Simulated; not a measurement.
# Cd6Si2, PBE: a self-consistent calculation at fixed positions

Program: an electronic-structure code (development build), plane waves with its own PAW datasets. The cell is a known structure type with other elements put in, then strained and with its atoms displaced. It was generated, and needn't be a real material.

## Input

Lengths are in Å, energies in eV and positions fractional. Keys for the starting density, mixing and convergence are left out.

```yaml
crystal:
  lattice:
    - [6.129968, -0.158086, 0.10023]
    - [-3.20189, 5.335839, -0.055518]
    - [-3.006731, 1.824842, 6.180608]
  atoms:
    - { symbol: Cd, position: [0.399151, 0.236218, 0.253559] }
    - { symbol: Cd, position: [0.751099, 0.9019, 0.256266] }
    - { symbol: Cd, position: [0.084494, 0.599908, 0.246394] }
    - { symbol: Cd, position: [0.590199, 0.759327, 0.735718] }
    - { symbol: Cd, position: [0.245138, 0.094277, 0.74805] }
    - { symbol: Cd, position: [0.910439, 0.403755, 0.749552] }
    - { symbol: Si, position: [0.048627, 0.944912, 0.149661] }
    - { symbol: Si, position: [0.940453, 0.040877, 0.851924] }
kpoints:
  mp_grid: { grid: [4, 4, 3], shift: [0.0, 0.5, 0.0] }
magnetization:
  spin_polarized: false
scf:
  occupations: { method: gaussian, width: 0.0165 }
  lower_state_search: "off"
hamiltonian:
  pseudopotentials: { kind: paw }
  xc: pbe
basis:
  ecutwfc: 420
```

## Result

- Free energy: -50784.7301 eV per cell, -6348.0913 eV per atom (its zero depends on the PAW datasets)
- Energy extrapolated to zero smearing: -50784.7298 eV per cell
- Valence electrons: 128
- k-points at the start of the run: 24
- Spin: not polarised

Electrons near each atom are the smooth valence density's integral over a sphere (radii in Å: Cd 1.40, Si 1.40). The spheres may overlap, only waves up to 11 Å⁻¹ are summed, and the values aren't ionic charges.

| Atom | Electrons |
|---|---|
| Cd 1 | 18.96 |
| Cd 2 | 18.90 |
| Cd 3 | 18.93 |
| Cd 4 | 18.96 |
| Cd 5 | 18.90 |
| Cd 6 | 18.86 |
| Si 7 | 5.48 |
| Si 8 | 5.31 |

Long-wave Fourier components of the smooth valence density, as its integral over the cell times exp(-iG·r), in electrons:

| h k l | d, Å | Re | Im |
|---|---|---|---|
| 0 0 1 | 6.230 | 1.06 | -0.06 |
| 1 -1 -1 | 5.158 | 7.45 | -0.78 |
| 0 1 0 | 5.057 | 7.76 | 0.92 |
| 1 0 0 | 5.021 | 6.63 | -0.29 |
| 1 -1 0 | 4.744 | 7.02 | -0.63 |
| 0 1 1 | 4.577 | 7.83 | -1.43 |
| 1 0 -1 | 4.474 | 8.46 | -0.63 |
| 1 0 1 | 3.516 | 0.15 | -1.48 |
| 0 1 -1 | 3.492 | -4.29 | -0.53 |
| 1 -1 -2 | 3.486 | -2.92 | 0.47 |
| 1 -1 1 | 3.119 | -4.77 | -1.70 |
| 0 0 2 | 3.115 | -83.0 | -1.79 |
| 1 -2 -1 | 3.109 | -37.8 | -0.23 |
| 2 -1 -1 | 3.061 | -36.1 | -0.91 |

This state isn't known to be the ground state.
